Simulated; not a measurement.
# Bi2Sb2P8, r2SCAN: a self-consistent calculation at fixed positions

Program: an electronic-structure code (development build), plane waves with its own PAW datasets. The cell is a known structure type with other elements put in, at an estimated volume. It was generated, and needn't be a real material.

## Input

Lengths are in Å, energies in eV and positions fractional. Keys for the starting density, mixing and convergence are left out.

```yaml
crystal:
  lattice:
    - [0.0, 5.544286, 0.0]
    - [6.195953, 0.0, 0.0]
    - [-1.803166, 2.772143, -6.593602]
  atoms:
    - { symbol: Bi, position: [0.7625, 0.75, 0.5] }
    - { symbol: Bi, position: [0.2375, 0.25, 0.5] }
    - { symbol: Sb, position: [0.0, 0.0, 0.0] }
    - { symbol: Sb, position: [0.5, 0.5, 0.0] }
    - { symbol: P, position: [0.996, 0.966, 0.69] }
    - { symbol: P, position: [0.186, 0.534, 0.31] }
    - { symbol: P, position: [0.004, 0.034, 0.31] }
    - { symbol: P, position: [0.814, 0.466, 0.69] }
    - { symbol: P, position: [0.354, 0.178, 0.876] }
    - { symbol: P, position: [0.73, 0.322, 0.124] }
    - { symbol: P, position: [0.646, 0.822, 0.124] }
    - { symbol: P, position: [0.27, 0.678, 0.876] }
kpoints:
  mp_grid: { grid: [4, 3, 3], shift: [0.5, 0.5, 0.5] }
magnetization:
  spin_polarized: false
scf:
  occupations: { method: fermi_dirac }
  lower_state_search: "off"
hamiltonian:
  pseudopotentials: { kind: paw }
  xc: r2scan
basis:
  ecutwfc: 500
```

## Result

- Free energy: -43872.3288 eV per cell, -3656.0274 eV per atom (its zero depends on the PAW datasets)
- Energy extrapolated to zero smearing: -43872.2201 eV per cell
- Valence electrons: 100
- k-points at the start of the run: 18
- Spin: not polarised

Electrons near each atom are the smooth valence density's integral over a sphere (radii in Å: Bi 1.40, Sb 1.40, P 1.39). The spheres may overlap, only waves up to 11 Å⁻¹ are summed, and the values aren't ionic charges.

| Atom | Electrons |
|---|---|
| Bi 1 | 13.07 |
| Bi 2 | 13.07 |
| Sb 3 | 14.28 |
| Sb 4 | 14.28 |
| P 5 | 4.87 |
| P 6 | 4.87 |
| P 7 | 4.87 |
| P 8 | 4.87 |
| P 9 | 4.83 |
| P 10 | 4.83 |
| P 11 | 4.83 |
| P 12 | 4.83 |

Long-wave Fourier components of the smooth valence density, as its integral over the cell times exp(-iG·r), in electrons:

| h k l | d, Å | Re | Im |
|---|---|---|---|
| 0 0 1 | 6.594 | 6.13 | 0.00 |
| 1 0 0 | 5.111 | 6.41 | 0.00 |
| 1 0 1 | 5.111 | -6.41 | 0.00 |
| 1 1 0 | 4.097 | 5.70 | 0.00 |
| 1 -1 1 | 4.097 | 5.69 | 0.00 |
| 1 1 1 | 3.702 | 39.5 | 0.00 |
| 1 -1 0 | 3.702 | 39.5 | 0.00 |
| 1 0 2 | 3.445 | 7.79 | 0.00 |
| 1 0 -1 | 3.445 | -7.80 | 0.00 |
| 0 0 2 | 3.297 | 30.1 | 0.00 |
| 1 1 -1 | 3.293 | 33.4 | 0.00 |
| 1 -1 2 | 3.293 | 33.4 | 0.00 |
| 0 2 -1 | 3.040 | 27.0 | 0.00 |
| 0 2 0 | 2.988 | 3.99 | 0.00 |

This state isn't known to be the ground state.
